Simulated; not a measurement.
# PbS, LDA: a self-consistent calculation at fixed positions

Program: an electronic-structure code (development build), plane waves with its own PAW datasets. The cell matches entry 1539418 of the Crystallography Open Database, at 0.989 times its volume per atom.

## Input

Lengths are in Å, energies in eV and positions fractional. Keys for the starting density, mixing and convergence are left out.

```yaml
crystal:
  lattice:
    - [0.0, 2.98645857, 2.98645857]
    - [2.98645857, 0.0, 2.98645857]
    - [2.98645857, 2.98645857, 0.0]
  atoms:
    - { symbol: Pb, position: [0.0, 0.0, 0.0] }
    - { symbol: S, position: [0.5, 0.5, 0.5] }
kpoints:
  mp_grid: { grid: [5, 5, 5], shift: [0.0, 0.0, 0.0] }
magnetization:
  spin_polarized: false
scf:
  occupations: { method: fermi_dirac, width: 0.0174 }
  lower_state_search: "off"
hamiltonian:
  pseudopotentials: { kind: paw }
  xc: lda
basis:
  ecutwfc: 420
```

## Result

- Free energy: -12472.9279 eV per cell, -6236.4640 eV per atom (its zero depends on the PAW datasets)
- Energy extrapolated to zero smearing: -12472.9279 eV per cell
- Valence electrons: 20
- k-points at the start of the run: 10
- Spin: not polarised

Electrons near each atom are the smooth valence density's integral over a sphere (radii in Å: Pb 1.40, S 1.32). The spheres may overlap, only waves up to 11 Å⁻¹ are summed, and the values aren't ionic charges.

| Atom | Electrons |
|---|---|
| Pb 1 | 11.86 |
| S 2 | 5.18 |

Long-wave Fourier components of the smooth valence density, as its integral over the cell times exp(-iG·r), in electrons:

| h k l | d, Å | Re | Im |
|---|---|---|---|
| 0 1 0 | 3.449 | 5.21 | 0.00 |
| 1 0 0 | 3.449 | 5.21 | 0.00 |
| 1 1 1 | 3.449 | 5.21 | 0.00 |
| 0 0 1 | 3.449 | 5.21 | 0.00 |
| 0 1 1 | 2.986 | 10.0 | 0.00 |
| 1 0 1 | 2.986 | 10.0 | 0.00 |
| 1 1 0 | 2.986 | 10.0 | 0.00 |
| 1 2 1 | 2.112 | 5.69 | 0.00 |
| 2 1 1 | 2.112 | 5.69 | 0.00 |
| 0 1 -1 | 2.112 | 5.69 | 0.00 |
| 1 0 -1 | 2.112 | 5.69 | 0.00 |
| 1 1 2 | 2.112 | 5.69 | 0.00 |
| 1 -1 0 | 2.112 | 5.69 | 0.00 |
| 0 2 1 | 1.801 | 3.10 | 0.00 |

This state isn't known to be the ground state.
